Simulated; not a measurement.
# Cl4Ge4Mg2, HSE06: a self-consistent calculation at fixed positions

Program: an electronic-structure code (development build), plane waves with its own PAW datasets. The cell is a known structure type with other elements put in, at an estimated volume. It was generated, and needn't be a real material.

## Input

Lengths are in Å, energies in eV and positions fractional. Keys for the starting density, mixing and convergence are left out.

```yaml
crystal:
  lattice:
    - [7.199954, 0.0, 0.0]
    - [0.0, 7.199954, 0.0]
    - [0.0, 0.0, 4.240606]
  atoms:
    - { symbol: Cl, position: [0.17829, 0.67829, 0.5] }
    - { symbol: Cl, position: [0.32171, 0.17829, 0.5] }
    - { symbol: Cl, position: [0.82171, 0.32171, 0.5] }
    - { symbol: Cl, position: [0.67829, 0.82171, 0.5] }
    - { symbol: Ge, position: [0.37965, 0.87966, 0.0] }
    - { symbol: Ge, position: [0.12034, 0.37965, 0.0] }
    - { symbol: Ge, position: [0.62035, 0.12034, 0.0] }
    - { symbol: Ge, position: [0.87966, 0.62035, 0.0] }
    - { symbol: Mg, position: [0.0, 0.0, 0.0] }
    - { symbol: Mg, position: [0.5, 0.5, 0.0] }
kpoints:
  mp_grid: { grid: [2, 2, 3], shift: [0, 0, 0] }
magnetization:
  spin_polarized: false
scf:
  occupations: { method: gaussian, width: 0.0202 }
hamiltonian:
  pseudopotentials: { kind: paw }
  xc: hse06
basis:
  ecutwfc: 420
```

## Result

The hybrid ran on the mesh above. Its free energy and density were then corrected to a 3×3×4 mesh, by adding the change that a PBE run showed between the two meshes.

- Free energy: -25351.7417 eV per cell, -2535.1742 eV per atom (its zero depends on the PAW datasets)
- Valence electrons: 104
- k-points at the start of the run: 6
- Spin: not polarised

Electrons near each atom are the smooth valence density's integral over a sphere (radii in Å: Cl 1.28, Ge 1.40, Mg 1.40). The spheres may overlap, only waves up to 11 Å⁻¹ are summed, and the values aren't ionic charges.

| Atom | Electrons |
|---|---|
| Cl 1 | 6.18 |
| Cl 2 | 6.18 |
| Cl 3 | 6.18 |
| Cl 4 | 6.18 |
| Ge 5 | 12.63 |
| Ge 6 | 12.63 |
| Ge 7 | 12.63 |
| Ge 8 | 12.63 |
| Mg 9 | 8.70 |
| Mg 10 | 8.70 |

Long-wave Fourier components of the smooth valence density, as its integral over the cell times exp(-iG·r), in electrons:

| h k l | d, Å | Re | Im |
|---|---|---|---|
| 1 1 0 | 5.091 | -12.5 | 0.00 |
| 1 -1 0 | 5.091 | -12.5 | 0.00 |
| 0 0 1 | 4.241 | 41.7 | 0.00 |
| 0 2 0 | 3.600 | 6.57 | 0.00 |
| 2 0 0 | 3.600 | 6.57 | 0.00 |
| 1 1 1 | 3.258 | -3.66 | 0.00 |
| 1 1 -1 | 3.258 | -3.66 | 0.00 |
| 1 -1 1 | 3.258 | -3.66 | 0.00 |
| 1 -1 -1 | 3.258 | -3.66 | 0.00 |
| 1 2 0 | 3.220 | 16.2 | 0.00 |
| 1 -2 0 | 3.220 | -16.2 | 0.00 |
| 2 1 0 | 3.220 | -16.2 | 0.00 |
| 2 -1 0 | 3.220 | 16.2 | 0.00 |
| 0 2 1 | 2.744 | 23.3 | 0.00 |

This state isn't known to be the ground state.
